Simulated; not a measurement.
# Se4In2Zn, r2SCAN0: a self-consistent calculation at fixed positions

Program: an electronic-structure code (development build), plane waves with its own PAW datasets. The cell matches entry 1537376 of the Crystallography Open Database, at 1.001 times its volume per atom.

## Input

Lengths are in Å, energies in eV and positions fractional. Keys for the starting density, mixing and convergence are left out.

```yaml
crystal:
  lattice:
    - [0.0, 5.713424, 0.0]
    - [5.713424, 0.0, 0.0]
    - [2.856712, 2.856712, -5.712424]
  atoms:
    - { symbol: Se, position: [0.35, 0.39, 0.74] }
    - { symbol: Se, position: [0.61, 0.09, 0.26] }
    - { symbol: Se, position: [0.91, 0.87, 0.74] }
    - { symbol: Se, position: [0.13, 0.65, 0.26] }
    - { symbol: In, position: [0.75, 0.25, 0.5] }
    - { symbol: Zn, position: [0.0, 0.0, 0.0] }
    - { symbol: In, position: [0.5, 0.5, 0.0] }
kpoints:
  mp_grid: { grid: [2, 2, 2], shift: [0, 0, 0] }
magnetization:
  spin_polarized: false
scf:
  occupations: { method: fermi_dirac }
hamiltonian:
  pseudopotentials: { kind: paw }
  xc: r2scan0
basis:
  ecutwfc: 500
```

## Result

The hybrid ran on the mesh above. Its free energy and density were then corrected to a 4×4×3 mesh, by adding the change that an r2SCAN run showed between the two meshes.

- Free energy: -36462.7675 eV per cell, -5208.9668 eV per atom (its zero depends on the PAW datasets)
- Valence electrons: 102
- k-points at the start of the run: 4
- Spin: not polarised

Electrons near each atom are the smooth valence density's integral over a sphere (radii in Å: Se 1.40, In 1.40, Zn 1.40). The spheres may overlap, only waves up to 11 Å⁻¹ are summed, and the values aren't ionic charges.

| Atom | Electrons |
|---|---|
| Se 1 | 15.11 |
| Se 2 | 15.11 |
| Se 3 | 15.11 |
| Se 4 | 15.11 |
| In 5 | 11.50 |
| Zn 6 | 11.32 |
| In 7 | 11.48 |

Long-wave Fourier components of the smooth valence density, as its integral over the cell times exp(-iG·r), in electrons:

| h k l | d, Å | Re | Im |
|---|---|---|---|
| 0 0 1 | 5.712 | 7.01 | 0.00 |
| 0 1 0 | 5.110 | 2.36 | -5.24 |
| 0 1 1 | 5.110 | 2.36 | 5.24 |
| 1 0 0 | 5.110 | 2.36 | 5.24 |
| 1 0 1 | 5.110 | 2.36 | -5.24 |
| 1 1 1 | 4.040 | 8.89 | 0.00 |
| 1 -1 0 | 4.040 | 8.89 | 0.00 |
| 1 1 0 | 3.299 | 25.1 | 45.4 |
| 1 1 2 | 3.299 | 25.1 | -45.4 |
| 1 -1 1 | 3.299 | 25.1 | 45.4 |
| 1 -1 -1 | 3.299 | 25.1 | -45.4 |
| 0 1 2 | 3.169 | -1.33 | -11.3 |
| 0 1 -1 | 3.169 | -1.33 | 11.3 |
| 1 0 2 | 3.169 | -1.33 | 11.3 |

This state isn't known to be the ground state.
